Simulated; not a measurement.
# Lu4Mg4Pb2, a composed functional: a self-consistent calculation at fixed positions

Program: an electronic-structure code (development build), plane waves with its own PAW datasets. The cell is a known structure type with other elements put in, at an estimated volume. It was generated, and needn't be a real material.

## Input

Lengths are in Å, energies in eV and positions fractional. Keys for the starting density, mixing and convergence are left out.

```yaml
crystal:
  lattice:
    - [7.783306, 0.0, 0.0]
    - [0.0, 7.783306, 0.0]
    - [0.0, 0.0, 3.80419]
  atoms:
    - { symbol: Lu, position: [0.1773, 0.6773, 0.5] }
    - { symbol: Lu, position: [0.3227, 0.1773, 0.5] }
    - { symbol: Lu, position: [0.8227, 0.3227, 0.5] }
    - { symbol: Lu, position: [0.6773, 0.8227, 0.5] }
    - { symbol: Mg, position: [0.376, 0.876, 0.0] }
    - { symbol: Mg, position: [0.124, 0.376, 0.0] }
    - { symbol: Mg, position: [0.624, 0.124, 0.0] }
    - { symbol: Mg, position: [0.876, 0.624, 0.0] }
    - { symbol: Pb, position: [0.0, 0.0, 0.0] }
    - { symbol: Pb, position: [0.5, 0.5, 0.0] }
kpoints:
  mp_grid: { grid: [3, 3, 5], shift: [0.0, 0.0, 0.5] }
magnetization:
  spin_polarized: false
scf:
  occupations: { method: fermi_dirac }
  lower_state_search: "off"
hamiltonian:
  pseudopotentials: { kind: paw }
  xc: { exchange: { b88: 0.43, rpbe: 0.57 }, correlation: lyp }
basis:
  ecutwfc: 420
```

## Result

- Free energy: -90516.5856 eV per cell, -9051.6586 eV per atom (its zero depends on the PAW datasets)
- Energy extrapolated to zero smearing: -90516.4826 eV per cell
- Valence electrons: 168
- k-points at the start of the run: 9
- Spin: not polarised

Electrons near each atom are the smooth valence density's integral over a sphere (radii in Å: Lu 1.40, Mg 1.40, Pb 1.40). The spheres may overlap, only waves up to 11 Å⁻¹ are summed, and the values aren't ionic charges.

| Atom | Electrons |
|---|---|
| Lu 1 | 22.90 |
| Lu 2 | 22.90 |
| Lu 3 | 22.90 |
| Lu 4 | 22.90 |
| Mg 5 | 9.20 |
| Mg 6 | 9.20 |
| Mg 7 | 9.20 |
| Mg 8 | 9.20 |
| Pb 9 | 12.15 |
| Pb 10 | 12.15 |

Long-wave Fourier components of the smooth valence density, as its integral over the cell times exp(-iG·r), in electrons:

| h k l | d, Å | Re | Im |
|---|---|---|---|
| 1 1 0 | 5.504 | -12.2 | 0.00 |
| 1 -1 0 | 5.504 | -12.2 | 0.00 |
| 0 2 0 | 3.892 | -28.4 | 0.00 |
| 2 0 0 | 3.892 | -28.4 | 0.00 |
| 0 0 1 | 3.804 | -27.5 | 0.00 |
| 1 2 0 | 3.481 | -31.3 | 0.00 |
| 1 -2 0 | 3.481 | 31.3 | 0.00 |
| 2 1 0 | 3.481 | 31.3 | 0.00 |
| 2 -1 0 | 3.481 | -31.3 | 0.00 |
| 1 1 1 | 3.129 | 14.8 | 0.00 |
| 1 1 -1 | 3.129 | 14.8 | 0.00 |
| 1 -1 1 | 3.129 | 14.8 | 0.00 |
| 1 -1 -1 | 3.129 | 14.8 | 0.00 |
| 2 2 0 | 2.752 | 38.2 | 0.00 |

This state isn't known to be the ground state.
